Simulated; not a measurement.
# Pb, PBE with spin-orbit coupling: a self-consistent calculation at fixed positions

Program: an electronic-structure code (development build), plane waves with its own PAW datasets. The cell is a known structure type with other elements put in, at an estimated volume. It was generated, and needn't be a real material.

## Input

Lengths are in Å, energies in eV and positions fractional. Keys for the starting density, mixing and convergence are left out.

```yaml
crystal:
  lattice:
    - [0.0, 3.389718, 0.0]
    - [3.389718, 0.0, 0.0]
    - [1.694859, 1.694859, -2.69077]
  atoms:
    - { symbol: Pb, position: [0.0, 0.0, 0.0] }
kpoints:
  mp_grid: { grid: [6, 6, 7], shift: [0.0, 0.0, 0.0] }
magnetization:
  noncollinear: true
  spin_orbit: true
scf:
  occupations: { method: fermi_dirac }
hamiltonian:
  pseudopotentials: { kind: paw_fr }
  xc: pbe
basis:
  ecutwfc: 420
```

## Result

- Free energy: -11945.0801 eV per cell, -11945.0801 eV per atom (its zero depends on the PAW datasets)
- Energy extrapolated to zero smearing: -11945.0692 eV per cell
- Valence electrons: 14
- k-points at the start of the run: 76
- Spin: spinor wavefunctions, with every site's spin moment under 0.01 μB

Electrons near each atom are the smooth valence density's integral over a sphere (radii in Å: Pb 1.40). The spheres may overlap, only waves up to 11 Å⁻¹ are summed, and the values aren't ionic charges.

| Atom | Electrons |
|---|---|
| Pb 1 | 12.00 |

Long-wave Fourier components of the smooth valence density, as its integral over the cell times exp(-iG·r), in electrons:

| h k l | d, Å | Re | Im |
|---|---|---|---|
| 0 1 0 | 2.868 | 7.11 | 0.00 |
| 0 1 1 | 2.868 | 7.12 | 0.00 |
| 1 0 0 | 2.868 | 7.11 | 0.00 |
| 1 0 1 | 2.868 | 7.12 | 0.00 |
| 0 0 1 | 2.691 | 6.61 | 0.00 |
| 1 1 1 | 2.397 | 5.67 | 0.00 |
| 1 -1 0 | 2.397 | 5.67 | 0.00 |
| 1 1 0 | 1.790 | 3.43 | 0.00 |
| 1 1 2 | 1.790 | 3.44 | 0.00 |
| 1 -1 1 | 1.790 | 3.44 | 0.00 |
| 1 -1 -1 | 1.790 | 3.44 | 0.00 |
| 0 2 1 | 1.695 | 3.06 | 0.00 |
| 2 0 1 | 1.695 | 3.06 | 0.00 |
| 0 1 2 | 1.585 | 2.60 | 0.00 |

This state isn't known to be the ground state.
